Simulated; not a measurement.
# Ag2Al2S4, PBE: a self-consistent calculation at fixed positions

Program: an electronic-structure code (development build), plane waves with its own PAW datasets. The cell is strained, with displaced atoms. It was generated, and needn't be a real material.

## Input

Lengths are in Å, energies in eV and positions fractional. Keys for the starting density, mixing and convergence are left out.

```yaml
crystal:
  lattice:
    - [0.016997, 5.527766, 7.0e-05]
    - [5.530126, 0.016997, 0.075411]
    - [2.705632, 2.772319, -4.881936]
  atoms:
    - { symbol: Ag, position: [0.99608, 0.018485, 0.992851] }
    - { symbol: Ag, position: [0.743712, 0.263922, 0.50175] }
    - { symbol: Al, position: [0.497496, 0.483805, 0.000844] }
    - { symbol: Al, position: [0.244546, 0.752406, 0.492041] }
    - { symbol: S, position: [0.379548, 0.408082, 0.755897] }
    - { symbol: S, position: [0.558383, 0.12903, 0.259255] }
    - { symbol: S, position: [0.897476, 0.820348, 0.724784] }
    - { symbol: S, position: [0.191917, 0.612756, 0.252768] }
kpoints:
  mp_grid: { grid: [4, 4, 4], shift: [0.5, 0.0, 0.0] }
magnetization:
  spin_polarized: false
scf:
  occupations: { method: fermi_dirac }
  lower_state_search: "off"
hamiltonian:
  pseudopotentials: { kind: paw }
  xc: pbe
basis:
  ecutwfc: 420
```

## Result

- Free energy: -19868.5497 eV per cell, -2483.5687 eV per atom (its zero depends on the PAW datasets)
- Energy extrapolated to zero smearing: -19868.5497 eV per cell
- Valence electrons: 68
- k-points at the start of the run: 32
- Spin: not polarised

Electrons near each atom are the smooth valence density's integral over a sphere (radii in Å: Ag 1.40, Al 1.40, S 1.32). The spheres may overlap, only waves up to 11 Å⁻¹ are summed, and the values aren't ionic charges.

| Atom | Electrons |
|---|---|
| Ag 1 | 18.09 |
| Ag 2 | 18.18 |
| Al 3 | 3.09 |
| Al 4 | 3.21 |
| S 5 | 5.71 |
| S 6 | 5.69 |
| S 7 | 5.66 |
| S 8 | 5.69 |

Long-wave Fourier components of the smooth valence density, as the integral over the cell of the density times exp(-iG·r), in electrons:

| h k l | d, Å | Re | Im |
|---|---|---|---|
| 0 0 1 | 4.918 | -0.89 | 0.76 |
| 0 1 0 | 4.877 | 10.9 | -15.2 |
| 1 0 1 | 4.819 | 12.1 | -11.1 |
| 1 0 0 | 4.819 | 11.7 | 11.9 |
| 0 1 1 | 4.764 | 13.6 | 11.0 |
| 1 1 1 | 3.921 | -0.05 | -0.17 |
| 1 -1 0 | 3.897 | 0.29 | -0.89 |
| 1 1 0 | 3.095 | 26.9 | 9.09 |
| 1 -1 1 | 3.084 | 27.4 | 14.4 |
| 1 1 2 | 3.037 | 26.7 | -10.9 |
| 1 -1 -1 | 3.026 | 25.2 | -6.60 |
| 0 1 -1 | 2.855 | 13.3 | 10.3 |
| 1 0 2 | 2.820 | 13.4 | 13.8 |
| 1 0 -1 | 2.820 | 13.3 | -13.9 |

This state isn't known to be the ground state.
